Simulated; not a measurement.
# N8Ge6, r2SCAN: a self-consistent calculation at fixed positions

Program: an electronic-structure code (development build), plane waves with its own PAW datasets. The cell is a slab in vacuum. It was generated, and needn't be a real material.

## Input

Lengths are in Å, energies in eV and positions fractional. Keys for the starting density, mixing and convergence are left out.

```yaml
crystal:
  lattice:
    - [5.889737, 0.0, 0.0]
    - [-1.96505, 5.57111, 0.0]
    - [0.0, 0.0, 21.63440391]
  atoms:
    - { symbol: "N", position: [0.26229, 0.251727, 0.51229441] }
    - { symbol: "N", position: [0.906705, 0.977932, 0.60312813] }
    - { symbol: "N", position: [0.02315, 0.542578, 0.60710727] }
    - { symbol: "N", position: [0.72811, 0.199764, 0.49804551] }
    - { symbol: "N", position: [0.879857, 0.478825, 0.39289273] }
    - { symbol: "N", position: [0.982509, 0.012138, 0.39590473] }
    - { symbol: "N", position: [0.741675, 0.666631, 0.49448792] }
    - { symbol: "N", position: [0.277508, 0.764183, 0.49054358] }
    - { symbol: Ge, position: [0.774952, 0.64959, 0.58084798] }
    - { symbol: Ge, position: [0.807181, 0.188868, 0.41734066] }
    - { symbol: Ge, position: [0.426813, 0.064553, 0.52770467] }
    - { symbol: Ge, position: [0.393778, 0.528979, 0.46504206] }
    - { symbol: Ge, position: [0.971123, 0.721995, 0.43920937] }
    - { symbol: Ge, position: [0.958822, 0.218441, 0.55673291] }
kpoints:
  mp_grid: { grid: [3, 3, 1], shift: [0.0, 0.0, 0.0] }
magnetization:
  spin_polarized: false
scf:
  occupations: { method: gaussian, width: 0.1018 }
  lower_state_search: "off"
hamiltonian:
  pseudopotentials: { kind: paw }
  xc: r2scan
efield:
  axis: 3
  dipole_correction: true
  amplitude: 0.228
basis:
  ecutwfc: 500
```

## Result

- Free energy: -28883.2259 eV per cell, -2063.0876 eV per atom (its zero depends on the PAW datasets)
- Energy extrapolated to zero smearing: -28883.2098 eV per cell
- Valence electrons: 124
- k-points at the start of the run: 5
- Spin: not polarised

Electrons near each atom are the smooth valence density's integral over a sphere (radii in Å: N 1.02, Ge 1.40). The spheres may overlap, only waves up to 11 Å⁻¹ are summed, and the values aren't ionic charges.

| Atom | Electrons |
|---|---|
| N 1 | 5.11 |
| N 2 | 4.95 |
| N 3 | 4.57 |
| N 4 | 5.20 |
| N 5 | 5.16 |
| N 6 | 4.84 |
| N 7 | 5.05 |
| N 8 | 4.96 |
| Ge 9 | 13.57 |
| Ge 10 | 14.33 |
| Ge 11 | 14.03 |
| Ge 12 | 13.49 |
| Ge 13 | 14.38 |
| Ge 14 | 14.14 |

Long-wave Fourier components of the smooth valence density, as its integral over the cell times exp(-iG·r), in electrons:

| h k l | d, Å | Re | Im |
|---|---|---|---|
| 0 0 1 | 21.634 | -113 | -1.32 |
| 0 0 2 | 10.817 | 82.4 | 2.19 |
| 0 0 3 | 7.212 | -44.2 | -2.36 |
| 0 1 0 | 5.571 | -3.48 | -3.45 |
| 1 0 0 | 5.554 | 23.9 | 21.3 |
| 0 0 4 | 5.409 | 9.78 | 1.87 |
| 0 1 1 | 5.395 | 1.49 | 4.07 |
| 0 1 -1 | 5.395 | 4.39 | 2.85 |
| 1 0 1 | 5.380 | -17.9 | -18.0 |
| 1 0 -1 | 5.380 | -18.6 | -15.9 |
| 0 1 2 | 4.953 | -0.82 | -5.62 |
| 0 1 -2 | 4.953 | -2.28 | -1.32 |
| 1 0 2 | 4.941 | 3.46 | 7.36 |
| 1 0 -2 | 4.941 | 3.70 | 3.79 |

This state isn't known to be the ground state.
